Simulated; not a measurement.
# Al4Ti2, a composed functional: a self-consistent calculation at fixed positions

Program: an electronic-structure code (development build), plane waves with its own PAW datasets. The cell matches entry 1528043 of the Crystallography Open Database, at 1.047 times its volume per atom.

## Input

Lengths are in Å, energies in eV and positions fractional. Keys for the starting density, mixing and convergence are left out.

```yaml
crystal:
  lattice:
    - [0.0, 4.019694, 0.0]
    - [6.139752, -2.009847, 0.0]
    - [0.0, 0.0, -4.093202]
  atoms:
    - { symbol: Al, position: [0.0, 0.0, 0.0] }
    - { symbol: Al, position: [0.176, 0.352, 0.5] }
    - { symbol: Al, position: [0.824, 0.648, 0.5] }
    - { symbol: Ti, position: [0.351, 0.702, 0.0] }
    - { symbol: Ti, position: [0.649, 0.298, 0.0] }
    - { symbol: Al, position: [0.5, 0.0, 0.5] }
kpoints:
  mp_grid: { grid: [3, 2, 3], shift: [0, 0, 0] }
magnetization:
  spin_polarized: false
scf:
  occupations: { method: fermi_dirac }
hamiltonian:
  pseudopotentials: { kind: paw }
  xc:
    exchange: pbe
    correlation: pbe
    exx: { coeff: 0.495, omega: 0.14 }
basis:
  ecutwfc: 420
```

## Result

The hybrid ran on the mesh above. Its free energy and density were then corrected to a 5×3×5 mesh, by adding the change that a PBE run showed between the two meshes.

- Free energy: -7152.8267 eV per cell, -1192.1378 eV per atom (its zero depends on the PAW datasets)
- Valence electrons: 36
- k-points at the start of the run: 8
- Spin: not polarised

Electrons near each atom are the smooth valence density's integral over a sphere (radii in Å: Al 1.40, Ti 1.40). The spheres may overlap, only waves up to 11 Å⁻¹ are summed, and the values aren't ionic charges.

| Atom | Electrons |
|---|---|
| Al 1 | 2.25 |
| Al 2 | 2.17 |
| Al 3 | 2.17 |
| Ti 4 | 10.76 |
| Ti 5 | 10.76 |
| Al 6 | 2.25 |

Long-wave Fourier components of the smooth valence density, as its integral over the cell times exp(-iG·r), in electrons:

| h k l | d, Å | Re | Im |
|---|---|---|---|
| 0 1 0 | 6.140 | -4.56 | 0.00 |
| 0 0 1 | 4.093 | 15.4 | 0.00 |
| 1 0 0 | 3.820 | -9.19 | 0.00 |
| 1 -1 0 | 3.820 | -9.19 | 0.00 |
| 0 1 1 | 3.406 | -3.73 | 0.00 |
| 0 1 -1 | 3.406 | -3.73 | 0.00 |
| 0 2 0 | 3.070 | -11.2 | 0.00 |
| 1 1 0 | 2.868 | 12.1 | 0.00 |
| 1 -2 0 | 2.868 | 12.1 | 0.00 |
| 1 0 1 | 2.793 | -7.58 | 0.00 |
| 1 0 -1 | 2.793 | -7.58 | 0.00 |
| 1 -1 1 | 2.793 | -7.60 | 0.00 |
| 1 -1 -1 | 2.793 | -7.60 | 0.00 |
| 0 2 1 | 2.456 | -9.64 | 0.00 |

This state isn't known to be the ground state.
